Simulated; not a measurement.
# S4Pr2Na2, PBE: a self-consistent calculation at fixed positions

Program: an electronic-structure code (development build), plane waves with its own PAW datasets. The cell is a known structure type with other elements put in, at an estimated volume. It was generated, and needn't be a real material.

## Input

Lengths are in Å, energies in eV and positions fractional. Keys for the starting density, mixing and convergence are left out.

```yaml
crystal:
  lattice:
    - [1.98438361, 3.43704783, 0.0]
    - [-3.96876721, 6.87409566, 0.0]
    - [0.0, -2.29136522, 6.71032869]
  atoms:
    - { symbol: S, position: [0.258, 0.129, 0.774] }
    - { symbol: S, position: [0.258, 0.629, 0.774] }
    - { symbol: S, position: [0.742, 0.371, 0.226] }
    - { symbol: S, position: [0.742, 0.871, 0.226] }
    - { symbol: Pr, position: [0.0, 0.0, 0.0] }
    - { symbol: Pr, position: [0.0, 0.5, 0.0] }
    - { symbol: Na, position: [0.5, 0.25, 0.5] }
    - { symbol: Na, position: [0.5, 0.75, 0.5] }
kpoints:
  mp_grid: { grid: [5, 3, 3], shift: [0.0, 0.5, 0.5] }
magnetization:
  spin_polarized: true
scf:
  occupations: { method: fermi_dirac, width: 0.0241 }
hamiltonian:
  pseudopotentials: { kind: paw }
  xc: pbe
basis:
  ecutwfc: 420
```

## Result

- Free energy: -20464.2144 eV per cell, -2558.0268 eV per atom (its zero depends on the PAW datasets)
- Energy extrapolated to zero smearing: -20464.2047 eV per cell
- Valence electrons: 68
- k-points at the start of the run: 23
- Spin: collinear
- Total spin moment of the cell: about 4.0 μB

Electrons near each atom are the smooth valence density's integral over a sphere (radii in Å: S 1.32, Pr 1.40, Na 1.40). The spheres may overlap, only waves up to 11 Å⁻¹ are summed, and the values aren't ionic charges. The spin moments are the program's own, from other spheres that don't overlap.

| Atom | Electrons | Spin moment, μB |
|---|---|---|
| S 1 | 5.44 | -0.04 |
| S 2 | 5.44 | -0.04 |
| S 3 | 5.44 | -0.04 |
| S 4 | 5.44 | -0.04 |
| Pr 5 | 10.52 | 1.95 |
| Pr 6 | 10.52 | 1.95 |
| Na 7 | 8.25 | 0.00 |
| Na 8 | 8.25 | 0.00 |

Long-wave Fourier components of the smooth valence density, as its integral over the cell times exp(-iG·r), in electrons:

| h k l | d, Å | Re | Im |
|---|---|---|---|
| 0 0 1 | 6.710 | 7.95 | 0.00 |
| 0 2 0 | 3.388 | -1.51 | 0.00 |
| 1 2 -1 | 3.388 | -1.51 | 0.00 |
| 1 0 0 | 3.388 | -1.51 | 0.00 |
| 0 0 2 | 3.355 | 14.7 | 0.00 |
| 0 2 -1 | 3.253 | 14.0 | 0.00 |
| 1 0 -1 | 3.253 | 14.0 | 0.00 |
| 1 2 0 | 3.253 | 14.0 | 0.00 |
| 0 2 1 | 2.838 | 32.9 | 0.00 |
| 1 0 1 | 2.838 | 32.9 | 0.00 |
| 1 2 -2 | 2.838 | 32.9 | 0.00 |
| 0 2 -2 | 2.614 | -5.53 | 0.00 |
| 1 0 -2 | 2.614 | -5.52 | 0.00 |
| 1 2 1 | 2.614 | -5.53 | 0.00 |

This state isn't known to be the ground state. An open f shell has many self-consistent states, and a run often ends in a higher one.
